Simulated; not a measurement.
# SnSrCa2S4, BLYP: a self-consistent calculation at fixed positions

Program: an electronic-structure code (development build), plane waves with its own PAW datasets. The cell is a known structure type with other elements put in, at an estimated volume, with no exact symmetry. It was generated, and needn't be a real material.

## Input

Lengths are in Å, energies in eV and positions fractional. Keys for the starting density, mixing and convergence are left out.

```yaml
crystal:
  lattice:
    - [-3.64760392, 3.56726297, 4.43942523]
    - [3.62289135, -3.5909102, 4.43852959]
    - [3.54898258, 3.49228886, -4.45931216]
  atoms:
    - { symbol: Sn, position: [0.037827, 0.04008, 0.031431] }
    - { symbol: Sr, position: [0.488876, 0.488818, 0.963101] }
    - { symbol: Ca, position: [0.25851, 0.713474, 0.50744] }
    - { symbol: Ca, position: [0.779796, 0.281756, 0.513907] }
    - { symbol: S, position: [0.052736, 0.988729, 0.403055] }
    - { symbol: S, position: [0.887189, 0.295784, 0.930912] }
    - { symbol: S, position: [0.647277, 0.677226, 0.592059] }
    - { symbol: S, position: [0.389466, 0.982956, 0.016123] }
kpoints:
  mp_grid: { grid: [3, 3, 4], shift: [0.5, 0.5, 0.5] }
magnetization:
  spin_polarized: false
scf:
  occupations: { method: fermi_dirac, width: 0.0212 }
  lower_state_search: "off"
hamiltonian:
  pseudopotentials: { kind: paw }
  xc: blyp
basis:
  ecutwfc: 420
```

## Result

- Free energy: -16878.7352 eV per cell, -2109.8419 eV per atom (its zero depends on the PAW datasets)
- Energy extrapolated to zero smearing: -16878.7338 eV per cell
- Valence electrons: 68
- k-points at the start of the run: 18
- Spin: not polarised

Electrons near each atom are the smooth valence density's integral over a sphere (radii in Å: Sn 1.40, Sr 1.40, Ca 1.40, S 1.32). The spheres may overlap, only waves up to 11 Å⁻¹ are summed, and the values aren't ionic charges.

| Atom | Electrons |
|---|---|
| Sn 1 | 12.40 |
| Sr 2 | 7.92 |
| Ca 3 | 8.58 |
| Ca 4 | 8.54 |
| S 5 | 5.35 |
| S 6 | 5.51 |
| S 7 | 5.39 |
| S 8 | 5.41 |

Long-wave Fourier components of the smooth valence density, as its integral over the cell times exp(-iG·r), in electrons:

| h k l | d, Å | Re | Im |
|---|---|---|---|
| 1 0 -1 | 5.594 | 6.51 | 0.96 |
| 0 1 0 | 5.562 | 6.70 | -2.85 |
| 0 1 -1 | 5.540 | 8.76 | -1.83 |
| 1 0 0 | 5.510 | 6.42 | -0.97 |
| 1 -1 0 | 5.101 | 4.29 | 1.13 |
| 0 0 1 | 4.961 | 3.53 | 1.79 |
| 1 1 -1 | 4.439 | -3.68 | -3.24 |
| 1 -1 -1 | 3.585 | 17.9 | 1.18 |
| 1 -1 1 | 3.529 | 13.5 | -3.53 |
| 2 0 -1 | 3.349 | 26.0 | 7.03 |
| 0 2 -1 | 3.348 | 23.6 | 6.46 |
| 1 1 -2 | 3.321 | 24.8 | -13.3 |
| 1 1 0 | 3.295 | 25.2 | -13.6 |
| 2 -1 -1 | 3.040 | 2.40 | 6.58 |

This state isn't known to be the ground state.
